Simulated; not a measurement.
# BHSnCa, Hartree-Fock: a self-consistent calculation at fixed positions

Program: an electronic-structure code (development build), plane waves with its own PAW datasets. The cell is a known structure type with other elements put in, then strained and with its atoms displaced. It was generated, and needn't be a real material.

## Input

Lengths are in Å, energies in eV and positions fractional. Keys for the starting density, mixing and convergence are left out.

```yaml
crystal:
  lattice:
    - [2.017126, 3.476916, 0.040728]
    - [-2.0037, 3.469164, 0.030081]
    - [0.012311, 0.047269, 4.583376]
  atoms:
    - { symbol: B, position: [0.646907, 0.629294, 0.545073] }
    - { symbol: H, position: [0.668338, 0.695359, 0.929987] }
    - { symbol: Sn, position: [0.39417, 0.288532, 0.436916] }
    - { symbol: Ca, position: [0.004316, 0.987594, 0.014222] }
kpoints:
  mp_grid: { grid: [3, 3, 2], shift: [0, 0, 0] }
magnetization:
  spin_polarized: false
scf:
  occupations: { method: fermi_dirac, width: 0.0234 }
hamiltonian:
  pseudopotentials: { kind: paw }
  xc: hf
basis:
  ecutwfc: 420
```

## Result

The hybrid ran on the mesh above. Its free energy and density were then corrected to a 5×5×4 mesh, by adding the change that a PBE run showed between the two meshes.

- Free energy: -7929.7168 eV per cell, -1982.4292 eV per atom (its zero depends on the PAW datasets)
- Valence electrons: 28
- k-points at the start of the run: 10
- Spin: not polarised

Electrons near each atom are the smooth valence density's integral over a sphere (radii in Å: B 1.15, H 0.66, Sn 1.40, Ca 1.40). The spheres may overlap, only waves up to 11 Å⁻¹ are summed, and the values aren't ionic charges.

| Atom | Electrons |
|---|---|
| B 1 | 2.54 |
| H 2 | 0.68 |
| Sn 3 | 12.59 |
| Ca 4 | 8.38 |

Long-wave Fourier components of the smooth valence density, as its integral over the cell times exp(-iG·r), in electrons:

| h k l | d, Å | Re | Im |
|---|---|---|---|
| 0 0 1 | 4.583 | -3.81 | -3.91 |
| 1 0 0 | 3.485 | -2.52 | -3.87 |
| 0 1 0 | 3.474 | 2.43 | -6.54 |
| 1 1 0 | 3.473 | 1.48 | 6.50 |
| 1 1 1 | 2.795 | 11.3 | -4.94 |
| 1 0 1 | 2.794 | 8.66 | 5.47 |
| 0 1 1 | 2.776 | 3.94 | 6.95 |
| 0 1 -1 | 2.761 | 10.7 | 7.01 |
| 1 0 -1 | 2.755 | 13.3 | 2.24 |
| 1 1 -1 | 2.741 | 4.40 | -5.97 |
| 0 0 2 | 2.291 | 9.64 | 3.63 |
| 1 -1 0 | 2.010 | 8.51 | -3.59 |
| 2 1 0 | 2.010 | 8.93 | -2.36 |
| 1 2 0 | 2.003 | 9.30 | 1.32 |

This state isn't known to be the ground state.
